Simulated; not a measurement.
# Tm4S6, PBE: a self-consistent calculation at fixed positions

Program: an electronic-structure code (development build), plane waves with its own PAW datasets. The cell is strained, with displaced atoms. It was generated, and needn't be a real material.

## Input

Lengths are in Å, energies in eV and positions fractional. Keys for the starting density, mixing and convergence are left out.

```yaml
crystal:
  lattice:
    - [6.773896, -0.027435, -0.009578]
    - [-3.410707, 5.820329, 0.018979]
    - [-3.40347, 1.963968, 6.011588]
  atoms:
    - { symbol: Tm, position: [0.373303, 0.71764, 0.024526] }
    - { symbol: Tm, position: [0.157503, 0.851809, 0.459414] }
    - { symbol: Tm, position: [0.649795, 0.345187, 0.940186] }
    - { symbol: Tm, position: [0.825742, 0.143847, 0.52711] }
    - { symbol: S, position: [0.522085, 0.692836, 0.786591] }
    - { symbol: S, position: [0.249306, 0.03169, 0.734847] }
    - { symbol: S, position: [0.965205, 0.439687, 0.771819] }
    - { symbol: S, position: [0.469815, 0.255878, 0.267248] }
    - { symbol: S, position: [0.734063, 0.931067, 0.243111] }
    - { symbol: S, position: [0.038037, 0.561182, 0.217266] }
kpoints:
  mp_grid: { grid: [3, 3, 3], shift: [0.0, 0.0, 0.0] }
magnetization:
  spin_polarized: false
scf:
  occupations: { method: fermi_dirac }
  lower_state_search: "off"
hamiltonian:
  pseudopotentials: { kind: paw }
  xc: pbe
basis:
  ecutwfc: 420
```

## Result

- Free energy: -57072.8114 eV per cell, -5707.2811 eV per atom (its zero depends on the PAW datasets)
- Energy extrapolated to zero smearing: -57072.0646 eV per cell
- Valence electrons: 128
- k-points at the start of the run: 14
- Spin: not polarised

Electrons near each atom are the smooth valence density's integral over a sphere (radii in Å: Tm 1.40, S 1.32). The spheres may overlap, only waves up to 11 Å⁻¹ are summed, and the values aren't ionic charges.

| Atom | Electrons |
|---|---|
| Tm 1 | 21.24 |
| Tm 2 | 20.93 |
| Tm 3 | 20.98 |
| Tm 4 | 20.87 |
| S 5 | 5.49 |
| S 6 | 5.58 |
| S 7 | 5.35 |
| S 8 | 5.39 |
| S 9 | 5.52 |
| S 10 | 5.35 |

Long-wave Fourier components of the smooth valence density, as its integral over the cell times exp(-iG·r), in electrons:

| h k l | d, Å | Re | Im |
|---|---|---|---|
| 0 0 1 | 6.002 | 1.38 | 2.55 |
| 1 -1 -1 | 5.591 | -4.41 | 1.17 |
| 1 0 0 | 5.547 | -6.24 | 2.56 |
| 0 1 0 | 5.518 | 7.24 | 4.20 |
| 1 -1 0 | 4.907 | -35.4 | -3.28 |
| 1 0 -1 | 4.894 | -32.7 | 3.04 |
| 0 1 1 | 4.891 | -26.2 | 0.17 |
| 1 -1 -2 | 3.581 | -49.9 | 3.38 |
| 1 0 1 | 3.563 | -46.2 | -2.21 |
| 0 1 -1 | 3.549 | -45.7 | 9.42 |
| 2 -1 -1 | 3.387 | 58.3 | -0.43 |
| 1 -2 -1 | 3.373 | 53.7 | 7.99 |
| 1 1 0 | 3.349 | 56.4 | -6.68 |
| 0 1 2 | 3.067 | 12.0 | -0.32 |

This state isn't known to be the ground state.
